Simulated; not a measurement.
# Na2Ta2Ge2O9, PBE: a self-consistent calculation at fixed positions

Program: an electronic-structure code (development build), plane waves with its own PAW datasets. The cell is a crystal's, with a point defect. It was generated, and needn't be a real material.

## Input

Lengths are in Å, energies in eV and positions fractional. Keys for the starting density, mixing and convergence are left out.

```yaml
crystal:
  lattice:
    - [3.388031, 4.492035, -0.06395]
    - [3.523164, -4.595718, 0.091782]
    - [3.117, 0.070167, -6.756327]
  atoms:
    - { symbol: Na, position: [0.32057, 0.667091, 0.255088] }
    - { symbol: Na, position: [0.675814, 0.325873, 0.746846] }
    - { symbol: Ta, position: [0.008015, 0.00995, 0.99513] }
    - { symbol: Ta, position: [0.998973, 0.005882, 0.497153] }
    - { symbol: Ge, position: [0.316828, 0.676612, 0.743671] }
    - { symbol: Ge, position: [0.691628, 0.318892, 0.248533] }
    - { symbol: O, position: [0.064332, 0.919028, 0.254324] }
    - { symbol: O, position: [0.945435, 0.064376, 0.748895] }
    - { symbol: O, position: [0.240208, 0.36159, 0.920008] }
    - { symbol: O, position: [0.369803, 0.25033, 0.419945] }
    - { symbol: O, position: [0.755636, 0.625946, 0.079021] }
    - { symbol: O, position: [0.286733, 0.887194, 0.896059] }
    - { symbol: O, position: [0.104426, 0.703958, 0.611023] }
    - { symbol: O, position: [0.694466, 0.110349, 0.118878] }
    - { symbol: O, position: [0.890817, 0.30548, 0.384502] }
kpoints:
  mp_grid: { grid: [4, 4, 3], shift: [0.5, 0.5, 0.5] }
magnetization:
  spin_polarized: false
scf:
  occupations: { method: fermi_dirac }
  lower_state_search: "off"
hamiltonian:
  pseudopotentials: { kind: paw }
  xc: pbe
basis:
  ecutwfc: 420
```

## Result

- Free energy: -36543.7515 eV per cell, -2436.2501 eV per atom (its zero depends on the PAW datasets)
- Energy extrapolated to zero smearing: -36543.7515 eV per cell
- Valence electrons: 126
- k-points at the start of the run: 24
- Spin: not polarised

Electrons near each atom are the smooth valence density's integral over a sphere (radii in Å: Na 1.40, Ta 1.40, Ge 1.40, O 0.95). The spheres may overlap, only waves up to 11 Å⁻¹ are summed, and the values aren't ionic charges.

| Atom | Electrons |
|---|---|
| Na 1 | 8.29 |
| Na 2 | 8.25 |
| Ta 3 | 11.80 |
| Ta 4 | 11.48 |
| Ge 5 | 13.89 |
| Ge 6 | 15.02 |
| O 7 | 5.77 |
| O 8 | 5.82 |
| O 9 | 5.75 |
| O 10 | 5.75 |
| O 11 | 5.71 |
| O 12 | 5.77 |
| O 13 | 5.76 |
| O 14 | 5.81 |
| O 15 | 5.81 |

Long-wave Fourier components of the smooth valence density, as its integral over the cell times exp(-iG·r), in electrons:

| h k l | d, Å | Re | Im |
|---|---|---|---|
| 0 0 1 | 6.766 | 4.16 | -3.06 |
| 0 1 0 | 5.270 | 9.28 | -6.23 |
| 1 0 0 | 5.069 | 15.7 | -4.71 |
| 0 1 1 | 5.038 | -10.1 | 4.15 |
| 1 0 1 | 4.995 | 13.2 | 4.98 |
| 1 -1 0 | 4.540 | -5.05 | -4.00 |
| 1 -1 1 | 3.831 | -6.18 | 2.27 |
| 1 -1 -1 | 3.712 | 12.7 | 1.61 |
| 0 1 -1 | 3.620 | 13.6 | 2.98 |
| 1 0 -1 | 3.504 | -20.1 | 1.47 |
| 1 1 1 | 3.450 | -4.98 | -2.03 |
| 1 0 2 | 3.431 | 33.2 | -3.89 |
| 0 1 2 | 3.400 | 31.3 | -1.78 |
| 0 0 2 | 3.383 | -18.5 | 3.88 |

This state isn't known to be the ground state.
